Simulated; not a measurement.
# In2Fe2O6, r2SCAN +U: a self-consistent calculation at fixed positions

Program: an electronic-structure code (development build), plane waves with its own PAW datasets. The cell is strained, with displaced atoms. It was generated, and needn't be a real material.

## Input

Lengths are in Å, energies in eV and positions fractional. Keys for the starting density, mixing and convergence are left out.

```yaml
crystal:
  lattice:
    - [3.299343, -0.024136, -0.026236]
    - [-1.670574, 2.861933, 0.02846]
    - [-0.096011, 0.064828, 12.520172]
  atoms:
    - { symbol: In, position: [0.006511, 0.991472, 0.992182] }
    - { symbol: In, position: [0.022347, 0.03684, 0.497163] }
    - { symbol: Fe, position: [0.651689, 0.318678, 0.250808], spin: 4.0 }
    - { symbol: Fe, position: [0.327587, 0.612639, 0.752066], spin: -4.0 }
    - { symbol: O, position: [0.675977, 0.33871, 0.080006] }
    - { symbol: O, position: [0.329067, 0.676618, 0.581587] }
    - { symbol: O, position: [0.690872, 0.374186, 0.412954] }
    - { symbol: O, position: [0.354811, 0.671495, 0.92094] }
    - { symbol: O, position: [0.00607, 0.998923, 0.247399] }
    - { symbol: O, position: [0.99856, 0.992919, 0.74895] }
kpoints:
  mp_grid: { grid: [6, 6, 2], shift: [0.0, 0.5, 0.0] }
magnetization:
  spin_polarized: true
scf:
  occupations: { method: cold, width: 0.0103 }
hamiltonian:
  pseudopotentials: { kind: paw }
  xc: r2scan
  hubbard:
    projectors: all-electron-ortho-atomic
    sites: [{ species: Fe, l: d, u_eff: 1.14 }]
    double_counting: amf
basis:
  ecutwfc: 500
```

## Result

- Free energy: -23607.6370 eV per cell, -2360.7637 eV per atom (its zero depends on the PAW datasets)
- Energy extrapolated to zero smearing: -23607.6370 eV per cell
- Valence electrons: 94
- k-points at the start of the run: 36
- Spin: collinear
- Total spin moment of the cell: about 0.0 μB

Electrons near each atom are the smooth valence density's integral over a sphere (radii in Å: In 1.40, Fe 1.40, O 0.95). The spheres may overlap, only waves up to 11 Å⁻¹ are summed, and the values aren't ionic charges. The spin moments are the program's own, from other spheres that don't overlap.

| Atom | Electrons | Spin moment, μB |
|---|---|---|
| In 1 | 11.75 | 0.00 |
| In 2 | 11.64 | 0.00 |
| Fe 3 | 15.92 | 3.73 |
| Fe 4 | 15.96 | -3.65 |
| O 5 | 5.71 | 0.10 |
| O 6 | 5.72 | -0.11 |
| O 7 | 5.75 | 0.10 |
| O 8 | 5.79 | -0.12 |
| O 9 | 5.80 | 0.40 |
| O 10 | 5.82 | -0.40 |

Long-wave Fourier components of the smooth valence density, as its integral over the cell times exp(-iG·r), in electrons:

| h k l | d, Å | Re | Im |
|---|---|---|---|
| 0 0 1 | 12.518 | 0.35 | 0.16 |
| 0 0 2 | 6.259 | -6.22 | 1.83 |
| 0 0 3 | 4.173 | 0.41 | 0.85 |
| 0 0 4 | 3.130 | 38.6 | 1.36 |
| 1 -1 0 | 2.873 | 7.07 | 0.68 |
| 0 1 0 | 2.849 | 0.80 | -2.90 |
| 1 0 0 | 2.837 | 3.42 | -1.52 |
| 1 -1 -1 | 2.812 | 27.6 | -3.76 |
| 1 -1 1 | 2.789 | -27.1 | 2.58 |
| 0 1 1 | 2.785 | -23.4 | -1.15 |
| 0 1 -1 | 2.772 | 24.6 | 4.19 |
| 1 0 -1 | 2.772 | -26.2 | -0.12 |
| 1 0 1 | 2.762 | 24.5 | 1.63 |
| 1 -1 -2 | 2.630 | 8.38 | -2.18 |

This state isn't known to be the ground state.
